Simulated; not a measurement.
# DyPd3B, r2SCAN: a self-consistent calculation at fixed positions

Program: an electronic-structure code (development build), plane waves with its own PAW datasets. The cell matches entry 1511090 of the Crystallography Open Database, at 1.045 times its volume per atom.

## Input

Lengths are in Å, energies in eV and positions fractional. Keys for the starting density, mixing and convergence are left out.

```yaml
crystal:
  lattice:
    - [4.193272, 0.0, 0.0]
    - [0.0, 4.193272, 0.0]
    - [0.0, 0.0, 4.193272]
  atoms:
    - { symbol: Dy, position: [0.0, 0.0, 0.0] }
    - { symbol: Pd, position: [0.0, 0.5, 0.5] }
    - { symbol: Pd, position: [0.5, 0.0, 0.5] }
    - { symbol: Pd, position: [0.5, 0.5, 0.0] }
    - { symbol: B, position: [0.5, 0.5, 0.5] }
kpoints:
  mp_grid: { grid: [4, 4, 4], shift: [0.0, 0.0, 0.0] }
magnetization:
  spin_polarized: false
scf:
  occupations: { method: fermi_dirac }
  lower_state_search: standard
hamiltonian:
  pseudopotentials: { kind: paw }
  xc: r2scan
basis:
  ecutwfc: 500
```

## Result

- Free energy: -31730.1094 eV per cell, -6346.0219 eV per atom (its zero depends on the PAW datasets)
- Energy extrapolated to zero smearing: -31729.9160 eV per cell
- Valence electrons: 77
- k-points at the start of the run: 36 (the crystal's symmetry wasn't imposed)
- Spin: not polarised

Electrons near each atom are the smooth valence density's integral over a sphere (radii in Å: Dy 1.40, Pd 1.40, B 1.15). The spheres may overlap, only waves up to 11 Å⁻¹ are summed, and the values aren't ionic charges.

| Atom | Electrons |
|---|---|
| Dy 1 | 17.92 |
| Pd 2 | 17.63 |
| Pd 3 | 17.63 |
| Pd 4 | 17.63 |
| B 5 | 3.34 |

Long-wave Fourier components of the smooth valence density, as its integral over the cell times exp(-iG·r), in electrons:

| h k l | d, Å | Re | Im |
|---|---|---|---|
| 0 0 1 | 4.193 | -0.95 | 0.00 |
| 0 1 0 | 4.193 | -0.95 | 0.00 |
| 1 0 0 | 4.193 | -0.95 | 0.00 |
| 0 1 1 | 2.965 | 2.26 | 0.00 |
| 0 1 -1 | 2.965 | 2.26 | 0.00 |
| 1 0 1 | 2.965 | 2.26 | 0.00 |
| 1 0 -1 | 2.965 | 2.26 | 0.00 |
| 1 1 0 | 2.965 | 2.26 | 0.00 |
| 1 -1 0 | 2.965 | 2.26 | 0.00 |
| 1 1 1 | 2.421 | 38.2 | 0.00 |
| 1 1 -1 | 2.421 | 38.2 | 0.00 |
| 1 -1 1 | 2.421 | 38.2 | 0.00 |
| 1 -1 -1 | 2.421 | 38.2 | 0.00 |
| 0 0 2 | 2.097 | 33.4 | 0.00 |

This state isn't known to be the ground state.
